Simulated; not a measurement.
# Ag2In2Se4, a composed functional: a self-consistent calculation at fixed positions

Program: an electronic-structure code (development build), plane waves with its own PAW datasets. The cell is a slab in vacuum. It was generated, and needn't be a real material.

## Input

Lengths are in Å, energies in eV and positions fractional. Keys for the starting density, mixing and convergence are left out.

```yaml
crystal:
  lattice:
    - [5.987559, 0.0, 0.0]
    - [-2.699345, 6.737332, 0.0]
    - [0.0, 0.0, 21.67459855]
  atoms:
    - { symbol: Ag, position: [0.125609, 0.251034, 0.50794202] }
    - { symbol: Ag, position: [0.82106, 0.622261, 0.45917118] }
    - { symbol: In, position: [0.532621, 0.000476, 0.39216413] }
    - { symbol: In, position: [0.50144, 0.837367, 0.57662088] }
    - { symbol: Se, position: [0.54402, 0.525024, 0.54089208] }
    - { symbol: Se, position: [0.850725, 0.118855, 0.60783587] }
    - { symbol: Se, position: [0.943959, 0.367913, 0.41318202] }
    - { symbol: Se, position: [0.205234, 0.96264, 0.47856948] }
kpoints:
  mp_grid: { grid: [3, 3, 1], shift: [0.5, 0.5, 0.0] }
magnetization:
  spin_polarized: false
scf:
  occupations: { method: fermi_dirac }
  lower_state_search: "off"
hamiltonian:
  pseudopotentials: { kind: paw }
  xc: { exchange: { b88: 0.16, rpw86: 0.84 }, correlation: pbe }
efield:
  axis: 3
  dipole_correction: true
basis:
  ecutwfc: 420
```

## Result

- Free energy: -48542.6423 eV per cell, -6067.8303 eV per atom (its zero depends on the PAW datasets)
- Energy extrapolated to zero smearing: -48542.5217 eV per cell
- Valence electrons: 128
- k-points at the start of the run: 5
- Spin: not polarised

Electrons near each atom are the smooth valence density's integral over a sphere (radii in Å: Ag 1.40, In 1.40, Se 1.40). The spheres may overlap, only waves up to 11 Å⁻¹ are summed, and the values aren't ionic charges.

| Atom | Electrons |
|---|---|
| Ag 1 | 18.10 |
| Ag 2 | 18.14 |
| In 3 | 11.28 |
| In 4 | 11.45 |
| Se 5 | 15.07 |
| Se 6 | 14.91 |
| Se 7 | 14.92 |
| Se 8 | 14.99 |

Long-wave Fourier components of the smooth valence density, as its integral over the cell times exp(-iG·r), in electrons:

| h k l | d, Å | Re | Im |
|---|---|---|---|
| 0 0 1 | 21.675 | -115 | -2.29 |
| 0 0 2 | 10.837 | 82.7 | 4.21 |
| 0 0 3 | 7.225 | -42.9 | -5.52 |
| 0 1 0 | 6.737 | 5.18 | -10.9 |
| 0 1 1 | 6.434 | -1.79 | 13.8 |
| 0 1 -1 | 6.434 | -1.80 | 3.45 |
| 0 1 2 | 5.722 | -5.93 | -11.2 |
| 0 1 -2 | 5.722 | -6.41 | 5.17 |
| 1 0 0 | 5.558 | 9.84 | 12.2 |
| 0 0 4 | 5.419 | 9.92 | 6.16 |
| 1 0 1 | 5.384 | -11.5 | -13.1 |
| 1 0 -1 | 5.384 | -7.86 | -2.63 |
| 1 -1 0 | 5.381 | 1.62 | 11.9 |
| 1 -1 1 | 5.222 | -20.0 | 5.08 |

This state isn't known to be the ground state.
